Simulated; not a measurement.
# N2Nb, RPBE: a self-consistent calculation at fixed positions

Program: an electronic-structure code (development build), plane waves with its own PAW datasets. The cell is a known structure type with other elements put in, at an estimated volume. It was generated, and needn't be a real material.

## Input

Lengths are in Å, energies in eV and positions fractional. Keys for the starting density, mixing and convergence are left out.

```yaml
crystal:
  lattice:
    - [3.265858, 0.0, 0.0]
    - [-1.632929, 2.82831719, 0.0]
    - [0.0, 0.0, 3.43387614]
  atoms:
    - { symbol: "N", position: [0.3333, 0.6667, 0.5] }
    - { symbol: "N", position: [0.6666, 0.3333, 0.5] }
    - { symbol: Nb, position: [0.0, 0.0, 0.0] }
kpoints:
  mp_grid: { grid: [6, 6, 5], shift: [0.0, 0.0, 0.5] }
magnetization:
  spin_polarized: false
scf:
  occupations: { method: fermi_dirac }
  lower_state_search: "off"
hamiltonian:
  pseudopotentials: { kind: paw }
  xc: rpbe
basis:
  ecutwfc: 420
```

## Result

- Free energy: -5325.3943 eV per cell, -1775.1314 eV per atom (its zero depends on the PAW datasets)
- Energy extrapolated to zero smearing: -5325.3587 eV per cell
- Valence electrons: 23
- k-points at the start of the run: 39
- Spin: not polarised

Electrons near each atom are the smooth valence density's integral over a sphere (radii in Å: N 1.02, Nb 1.40). The spheres may overlap, only waves up to 11 Å⁻¹ are summed, and the values aren't ionic charges.

| Atom | Electrons |
|---|---|
| N 1 | 4.67 |
| N 2 | 4.67 |
| Nb 3 | 11.08 |

Long-wave Fourier components of the smooth valence density, as its integral over the cell times exp(-iG·r), in electrons:

| h k l | d, Å | Re | Im |
|---|---|---|---|
| 0 0 1 | 3.434 | 0.48 | 0.00 |
| 0 1 0 | 2.828 | 3.12 | 0.00 |
| 1 0 0 | 2.828 | 3.12 | 0.00 |
| 1 -1 0 | 2.828 | 3.12 | 0.00 |
| 0 1 1 | 2.183 | 6.63 | 0.00 |
| 0 1 -1 | 2.183 | 6.63 | 0.00 |
| 1 0 1 | 2.183 | 6.63 | 0.00 |
| 1 0 -1 | 2.183 | 6.63 | 0.00 |
| 1 -1 1 | 2.183 | 6.63 | 0.00 |
| 1 -1 -1 | 2.183 | 6.63 | 0.00 |
| 0 0 2 | 1.717 | 5.43 | 0.00 |
| 1 1 0 | 1.633 | 5.04 | 0.00 |
| 1 -2 0 | 1.633 | 5.04 | 0.00 |
| 2 -1 0 | 1.633 | 5.04 | 0.00 |

This state isn't known to be the ground state.
